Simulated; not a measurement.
# In6Tb2, PBE: a self-consistent calculation at fixed positions

Program: an electronic-structure code (development build), plane waves with its own PAW datasets. The cell matches entry 1539390 of the Crystallography Open Database, at 0.989 times its volume per atom.

## Input

Lengths are in Å, energies in eV and positions fractional. Keys for the starting density, mixing and convergence are left out.

```yaml
crystal:
  lattice:
    - [4.56402411, 0.0, 0.0]
    - [0.0, 9.12804822, 0.0]
    - [0.0, 0.0, 4.56402411]
  atoms:
    - { symbol: In, position: [0.0, 0.25, 0.5] }
    - { symbol: In, position: [0.0, 0.75, 0.5] }
    - { symbol: In, position: [0.5, 0.0, 0.5] }
    - { symbol: In, position: [0.5, 0.5, 0.5] }
    - { symbol: In, position: [0.5, 0.25, 0.0] }
    - { symbol: In, position: [0.5, 0.75, 0.0] }
    - { symbol: Tb, position: [0.0, 0.0, 0.0] }
    - { symbol: Tb, position: [0.0, 0.5, 0.0] }
kpoints:
  mp_grid: { grid: [4, 2, 4], shift: [0.5, 0.0, 0.5] }
magnetization:
  spin_polarized: true
scf:
  occupations: { method: fermi_dirac, width: 0.1357 }
hamiltonian:
  pseudopotentials: { kind: paw }
  xc: pbe
basis:
  ecutwfc: 420
```

## Result

- Free energy: -53478.1677 eV per cell, -6684.7710 eV per atom (its zero depends on the PAW datasets)
- Energy extrapolated to zero smearing: -53477.8092 eV per cell
- Valence electrons: 116
- k-points at the start of the run: 16 (the crystal's symmetry wasn't imposed)
- Spin: collinear
- Total spin moment of the cell: about 0.0 μB

Electrons near each atom are the smooth valence density's integral over a sphere (radii in Å: In 1.40, Tb 1.40). The spheres may overlap, only waves up to 11 Å⁻¹ are summed, and the values aren't ionic charges. The spin moments are the program's own, from other spheres that don't overlap.

| Atom | Electrons | Spin moment, μB |
|---|---|---|
| In 1 | 11.51 | 0.00 |
| In 2 | 11.51 | 0.00 |
| In 3 | 11.52 | 0.02 |
| In 4 | 11.52 | -0.02 |
| In 5 | 11.51 | 0.00 |
| In 6 | 11.51 | 0.00 |
| Tb 7 | 16.82 | -5.86 |
| Tb 8 | 16.82 | 5.86 |

Long-wave Fourier components of the smooth valence density, as its integral over the cell times exp(-iG·r), in electrons:

| h k l | d, Å | Re | Im |
|---|---|---|---|
| 0 0 1 | 4.564 | 9.69 | 0.00 |
| 0 2 0 | 4.564 | 9.71 | 0.00 |
| 1 0 0 | 4.564 | 9.69 | 0.00 |
| 0 2 1 | 3.227 | 8.13 | 0.00 |
| 0 2 -1 | 3.227 | 8.13 | 0.00 |
| 1 0 1 | 3.227 | 8.12 | 0.00 |
| 1 0 -1 | 3.227 | 8.12 | 0.00 |
| 1 2 0 | 3.227 | 8.13 | 0.00 |
| 1 -2 0 | 3.227 | 8.13 | 0.00 |
| 1 2 1 | 2.635 | 60.5 | 0.00 |
| 1 2 -1 | 2.635 | 60.5 | 0.00 |
| 1 -2 1 | 2.635 | 60.5 | 0.00 |
| 1 -2 -1 | 2.635 | 60.5 | 0.00 |
| 0 0 2 | 2.282 | 51.7 | 0.00 |

This state isn't known to be the ground state. An open f shell has many self-consistent states, and a run often ends in a higher one.
